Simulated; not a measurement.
# Cs4P6, a composed functional: a self-consistent calculation at fixed positions

Program: an electronic-structure code (development build), plane waves with its own PAW datasets. The cell matches entry 1539583 of the Crystallography Open Database, at 1.014 times its volume per atom.

## Input

Lengths are in Å, energies in eV and positions fractional. Keys for the starting density, mixing and convergence are left out.

```yaml
crystal:
  lattice:
    - [-5.009573, 0.0, 4.741311]
    - [5.009573, 0.0, 4.741311]
    - [0.0, 7.534957, 4.741311]
  atoms:
    - { symbol: Cs, position: [0.75, 0.25, 0.5] }
    - { symbol: Cs, position: [0.25, 0.75, 0.5] }
    - { symbol: P, position: [0.1246, 0.1246, 0.1424] }
    - { symbol: P, position: [0.267, 0.267, 0.8576] }
    - { symbol: P, position: [0.8754, 0.8754, 0.8576] }
    - { symbol: P, position: [0.733, 0.733, 0.1424] }
    - { symbol: P, position: [0.8565, 0.8565, 0.287] }
    - { symbol: P, position: [0.1435, 0.1435, 0.713] }
    - { symbol: Cs, position: [0.71227, 0.28773, 0.0] }
    - { symbol: Cs, position: [0.28773, 0.71227, 0.0] }
kpoints:
  mp_grid: { grid: [3, 3, 3], shift: [0.5, 0.5, 0.0] }
magnetization:
  spin_polarized: false
scf:
  occupations: { method: fermi_dirac }
  lower_state_search: "off"
hamiltonian:
  pseudopotentials: { kind: paw }
  xc:
    exchange: { pbe: { weight: 1.0, kappa: 0.979, mu: 0.1212 } }
    correlation: pbe
basis:
  ecutwfc: 420
```

## Result

- Free energy: -26725.9774 eV per cell, -2672.5977 eV per atom (its zero depends on the PAW datasets)
- Energy extrapolated to zero smearing: -26725.9757 eV per cell
- Valence electrons: 66
- k-points at the start of the run: 8
- Spin: not polarised

Electrons near each atom are the smooth valence density's integral over a sphere (radii in Å: Cs 1.40, P 1.39). The spheres may overlap, only waves up to 11 Å⁻¹ are summed, and the values aren't ionic charges.

| Atom | Electrons |
|---|---|
| Cs 1 | 6.69 |
| Cs 2 | 6.69 |
| P 3 | 4.71 |
| P 4 | 4.71 |
| P 5 | 4.71 |
| P 6 | 4.71 |
| P 7 | 4.69 |
| P 8 | 4.69 |
| Cs 9 | 6.70 |
| Cs 10 | 6.70 |

Long-wave Fourier components of the smooth valence density, as its integral over the cell times exp(-iG·r), in electrons:

| h k l | d, Å | Re | Im |
|---|---|---|---|
| 0 0 1 | 7.535 | 8.93 | 0.00 |
| 0 1 0 | 6.264 | 6.71 | 0.00 |
| 0 1 1 | 6.264 | 6.71 | 0.00 |
| 1 0 0 | 6.264 | 6.71 | 0.00 |
| 1 0 1 | 6.264 | 6.71 | 0.00 |
| 1 -1 0 | 5.010 | -0.95 | 0.00 |
| 1 1 1 | 4.741 | -3.99 | 0.00 |
| 1 -1 1 | 4.172 | 6.94 | 0.00 |
| 1 -1 -1 | 4.172 | 6.94 | 0.00 |
| 0 1 2 | 4.059 | -6.73 | 0.00 |
| 0 1 -1 | 4.059 | -6.73 | 0.00 |
| 1 0 2 | 4.059 | -6.73 | 0.00 |
| 1 0 -1 | 4.059 | -6.73 | 0.00 |
| 1 1 0 | 4.013 | 11.6 | 0.00 |

This state isn't known to be the ground state.
